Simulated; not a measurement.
# Re2S3, a composed functional: a self-consistent calculation at fixed positions

Program: an electronic-structure code (development build), plane waves with its own PAW datasets. The cell is a known structure type with other elements put in, then strained and with its atoms displaced. It was generated, and needn't be a real material.

## Input

Lengths are in Å, energies in eV and positions fractional. Keys for the starting density, mixing and convergence are left out.

```yaml
crystal:
  lattice:
    - [3.905754, 0.023674, -0.039972]
    - [-1.932375, 3.414054, 0.013831]
    - [-0.062431, -0.011101, 6.143457]
  atoms:
    - { symbol: Re, position: [0.328714, 0.67508, 0.251923], spin: 2.0 }
    - { symbol: Re, position: [0.661723, 0.326438, 0.749937], spin: 2.0 }
    - { symbol: S, position: [0.247683, 0.253522, 6.4e-05] }
    - { symbol: S, position: [0.749504, 0.990546, 0.002929] }
    - { symbol: S, position: [0.989996, 0.744196, 0.995386] }
kpoints:
  mp_grid: { grid: [3, 3, 2], shift: [0, 0, 0] }
magnetization:
  spin_polarized: true
scf:
  occupations: { method: fermi_dirac }
hamiltonian:
  pseudopotentials: { kind: paw }
  xc:
    exchange: pbe
    correlation: pbe
    exx: { coeff: 0.334, omega: 0.235 }
basis:
  ecutwfc: 420
```

## Result

The hybrid ran on the mesh above. Its free energy and density were then corrected to a 5×5×3 mesh, by adding the change that a PBE run showed between the two meshes.

- Free energy: -24428.2736 eV per cell, -4885.6547 eV per atom (its zero depends on the PAW datasets)
- Valence electrons: 48
- k-points at the start of the run: 10
- Spin: collinear, with every site's spin moment under 0.01 μB

Electrons near each atom are the smooth valence density's integral over a sphere (radii in Å: Re 1.40, S 1.32). The spheres may overlap, only waves up to 11 Å⁻¹ are summed, and the values aren't ionic charges.

| Atom | Electrons |
|---|---|
| Re 1 | 14.19 |
| Re 2 | 14.23 |
| S 3 | 7.69 |
| S 4 | 7.93 |
| S 5 | 7.93 |

Long-wave Fourier components of the smooth valence density, as its integral over the cell times exp(-iG·r), in electrons:

| h k l | d, Å | Re | Im |
|---|---|---|---|
| 0 0 1 | 6.143 | 14.5 | 0.05 |
| 0 1 0 | 3.426 | -5.56 | 0.24 |
| 1 0 0 | 3.410 | -6.11 | -0.05 |
| 1 -1 0 | 3.375 | -6.59 | -0.24 |
| 0 0 2 | 3.071 | -9.04 | 0.25 |
| 1 0 -1 | 3.006 | 16.8 | 0.62 |
| 0 1 -1 | 2.996 | -12.2 | 0.21 |
| 0 1 1 | 2.987 | 16.9 | -0.04 |
| 1 -1 -1 | 2.978 | -11.2 | -0.48 |
| 1 0 1 | 2.957 | -11.5 | -0.09 |
| 1 -1 1 | 2.938 | 16.3 | 0.47 |
| 1 0 -2 | 2.305 | 7.81 | 0.28 |
| 0 1 -2 | 2.291 | 6.58 | 0.17 |
| 1 -1 -2 | 2.290 | 7.56 | 0.34 |

This state isn't known to be the ground state.
